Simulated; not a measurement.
# Pb2I4, HSE06: a self-consistent calculation at fixed positions

Program: an electronic-structure code (development build), plane waves with its own PAW datasets. The cell is strained, with displaced atoms. It was generated, and needn't be a real material.

## Input

Lengths are in Å, energies in eV and positions fractional. Keys for the starting density, mixing and convergence are left out.

```yaml
crystal:
  lattice:
    - [4.574434, -0.04132, 0.010364]
    - [-2.323002, 3.962412, -0.015754]
    - [0.031745, -0.037391, 13.930027]
  atoms:
    - { symbol: Pb, position: [0.278963, 0.60222, 0.009967] }
    - { symbol: Pb, position: [0.731915, 0.390239, 0.505259] }
    - { symbol: I, position: [0.407996, 0.716881, 0.380544] }
    - { symbol: I, position: [0.674509, 0.392699, 0.88] }
    - { symbol: I, position: [0.073718, 0.042765, 0.644421] }
    - { symbol: I, position: [0.991059, 0.001448, 0.130679] }
kpoints:
  mp_grid: { grid: [3, 3, 1], shift: [0, 0, 0] }
magnetization:
  spin_polarized: false
scf:
  occupations: { method: fermi_dirac }
hamiltonian:
  pseudopotentials: { kind: paw }
  xc: hse06
basis:
  ecutwfc: 420
```

## Result

The hybrid ran on the mesh above. Its free energy and density were then corrected to a 5×5×2 mesh, by adding the change that a PBE run showed between the two meshes.

- Free energy: -53894.1955 eV per cell, -8982.3659 eV per atom (its zero depends on the PAW datasets)
- Valence electrons: 96
- k-points at the start of the run: 5
- Spin: not polarised

Electrons near each atom are the smooth valence density's integral over a sphere (radii in Å: Pb 1.40, I 1.40). The spheres may overlap, only waves up to 11 Å⁻¹ are summed, and the values aren't ionic charges.

| Atom | Electrons |
|---|---|
| Pb 1 | 11.89 |
| Pb 2 | 11.81 |
| I 3 | 15.12 |
| I 4 | 15.13 |
| I 5 | 15.09 |
| I 6 | 15.14 |

Long-wave Fourier components of the smooth valence density, as its integral over the cell times exp(-iG·r), in electrons:

| h k l | d, Å | Re | Im |
|---|---|---|---|
| 0 0 1 | 13.930 | 1.04 | 0.59 |
| 0 0 2 | 6.965 | 21.2 | -1.90 |
| 0 0 3 | 4.643 | 1.61 | -3.90 |
| 1 -1 0 | 3.987 | 8.30 | -1.64 |
| 0 1 0 | 3.941 | -2.55 | 0.67 |
| 1 0 0 | 3.925 | 4.60 | -0.50 |
| 1 -1 1 | 3.840 | 22.3 | 2.80 |
| 1 -1 -1 | 3.827 | -15.7 | -1.09 |
| 0 1 -1 | 3.798 | -20.3 | 3.21 |
| 0 1 1 | 3.787 | 11.9 | -5.16 |
| 1 0 1 | 3.779 | -3.66 | 1.38 |
| 1 0 -1 | 3.777 | 12.2 | -4.35 |
| 0 0 4 | 3.482 | -27.1 | 6.72 |
| 1 -1 2 | 3.470 | -12.6 | -26.7 |

This state isn't known to be the ground state.
